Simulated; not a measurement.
# MnF3K, a composed functional: a self-consistent calculation at fixed positions

Program: an electronic-structure code (development build), plane waves with its own PAW datasets. The cell is a known structure type with other elements put in, at an estimated volume. It was generated, and needn't be a real material.

## Input

Lengths are in Å, energies in eV and positions fractional. Keys for the starting density, mixing and convergence are left out.

```yaml
crystal:
  lattice:
    - [4.082842, 0.0, 0.0]
    - [0.0, 4.082842, 0.0]
    - [0.0, 0.0, 4.082842]
  atoms:
    - { symbol: Mn, position: [0.5, 0.5, 0.5], spin: 4.5 }
    - { symbol: F, position: [0.5, 0.5, 0.0], spin: 0.0 }
    - { symbol: F, position: [0.0, 0.5, 0.5], spin: 0.0 }
    - { symbol: F, position: [0.5, 0.0, 0.5], spin: 0.0 }
    - { symbol: K, position: [0.0, 0.0, 0.0], spin: 0.0 }
kpoints:
  mp_grid: { grid: [3, 3, 3], shift: [0, 0, 0] }
magnetization:
  spin_polarized: true
scf:
  occupations: { method: fermi_dirac }
hamiltonian:
  pseudopotentials: { kind: paw }
  xc:
    exchange: pbe
    correlation: pbe
    exx: { coeff: 0.323, omega: 0.172 }
basis:
  ecutwfc: 420
```

## Result

The hybrid ran on the mesh above. Its free energy and density were then corrected to a 5×5×5 mesh, by adding the change that a PBE run showed between the two meshes.

- Free energy: -7867.4226 eV per cell, -1573.4845 eV per atom (its zero depends on the PAW datasets)
- Valence electrons: 45
- k-points at the start of the run: 4
- Spin: collinear
- Total spin moment of the cell: about 5.0 μB

Electrons near each atom are the smooth valence density's integral over a sphere (radii in Å: Mn 1.40, F 0.96, K 1.40). The spheres may overlap, only waves up to 11 Å⁻¹ are summed, and the values aren't ionic charges. The spin moments are the program's own, from other spheres that don't overlap.

| Atom | Electrons | Spin moment, μB |
|---|---|---|
| Mn 1 | 14.47 | 4.21 |
| F 2 | 6.80 | 0.07 |
| F 3 | 6.80 | 0.07 |
| F 4 | 6.80 | 0.07 |
| K 5 | 7.82 | 0.00 |

Long-wave Fourier components of the smooth valence density, as its integral over the cell times exp(-iG·r), in electrons:

| h k l | d, Å | Re | Im |
|---|---|---|---|
| 0 0 1 | 4.083 | -11.8 | 0.00 |
| 0 1 0 | 4.083 | -11.8 | 0.00 |
| 1 0 0 | 4.083 | -11.8 | 0.00 |
| 0 1 1 | 2.887 | 9.55 | 0.00 |
| 0 1 -1 | 2.887 | 9.55 | 0.00 |
| 1 0 1 | 2.887 | 9.55 | 0.00 |
| 1 0 -1 | 2.887 | 9.55 | 0.00 |
| 1 1 0 | 2.887 | 9.55 | 0.00 |
| 1 -1 0 | 2.887 | 9.55 | 0.00 |
| 1 1 1 | 2.357 | 9.17 | 0.00 |
| 1 1 -1 | 2.357 | 9.17 | 0.00 |
| 1 -1 1 | 2.357 | 9.17 | 0.00 |
| 1 -1 -1 | 2.357 | 9.17 | 0.00 |
| 0 0 2 | 2.041 | 23.3 | 0.00 |

This state isn't known to be the ground state.
